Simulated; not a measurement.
# SnNbPt, PBE: a self-consistent calculation at fixed positions

Program: an electronic-structure code (development build), plane waves with its own PAW datasets. The cell is a known structure type with other elements put in, then strained and with its atoms displaced. It was generated, and needn't be a real material.

## Input

Lengths are in Å, energies in eV and positions fractional. Keys for the starting density, mixing and convergence are left out.

```yaml
crystal:
  lattice:
    - [-0.032853, 3.017862, 3.045121]
    - [3.125534, -0.093899, 3.106168]
    - [3.098369, 3.051743, -0.066734]
  atoms:
    - { symbol: Sn, position: [0.51614, 0.473167, 0.527238] }
    - { symbol: Nb, position: [0.000575, 0.060072, 0.95367] }
    - { symbol: Pt, position: [0.21598, 0.279997, 0.226506] }
kpoints:
  mp_grid: { grid: [5, 5, 5], shift: [0.5, 0.0, 0.5] }
magnetization:
  spin_polarized: false
scf:
  occupations: { method: fermi_dirac }
  lower_state_search: "off"
hamiltonian:
  pseudopotentials: { kind: paw }
  xc: pbe
basis:
  ecutwfc: 420
```

## Result

- Free energy: -23099.7404 eV per cell, -7699.9135 eV per atom (its zero depends on the PAW datasets)
- Energy extrapolated to zero smearing: -23099.6762 eV per cell
- Valence electrons: 45
- k-points at the start of the run: 63
- Spin: not polarised

Electrons near each atom are the smooth valence density's integral over a sphere (radii in Å: Sn 1.40, Nb 1.40, Pt 1.40). The spheres may overlap, only waves up to 11 Å⁻¹ are summed, and the values aren't ionic charges.

| Atom | Electrons |
|---|---|
| Sn 1 | 12.60 |
| Nb 2 | 11.41 |
| Pt 3 | 17.42 |

Long-wave Fourier components of the smooth valence density, as its integral over the cell times exp(-iG·r), in electrons:

| h k l | d, Å | Re | Im |
|---|---|---|---|
| 0 1 0 | 3.657 | -4.13 | -17.1 |
| 0 0 1 | 3.615 | 0.33 | -8.50 |
| 1 0 0 | 3.561 | 1.39 | -11.3 |
| 1 1 1 | 3.511 | -3.45 | 12.4 |
| 0 1 1 | 3.128 | 4.22 | -0.18 |
| 1 1 0 | 3.107 | 3.67 | -2.37 |
| 1 0 1 | 3.079 | 4.27 | -4.20 |
| 0 1 -1 | 2.234 | 16.3 | -3.30 |
| 1 -1 0 | 2.216 | 16.8 | 2.99 |
| 1 0 -1 | 2.207 | 17.5 | -0.38 |
| 1 2 1 | 2.202 | 17.3 | -1.72 |
| 1 1 2 | 2.173 | 16.7 | 1.59 |
| 2 1 1 | 2.143 | 16.3 | 1.14 |
| 0 2 1 | 1.899 | -0.49 | 3.14 |

This state isn't known to be the ground state.
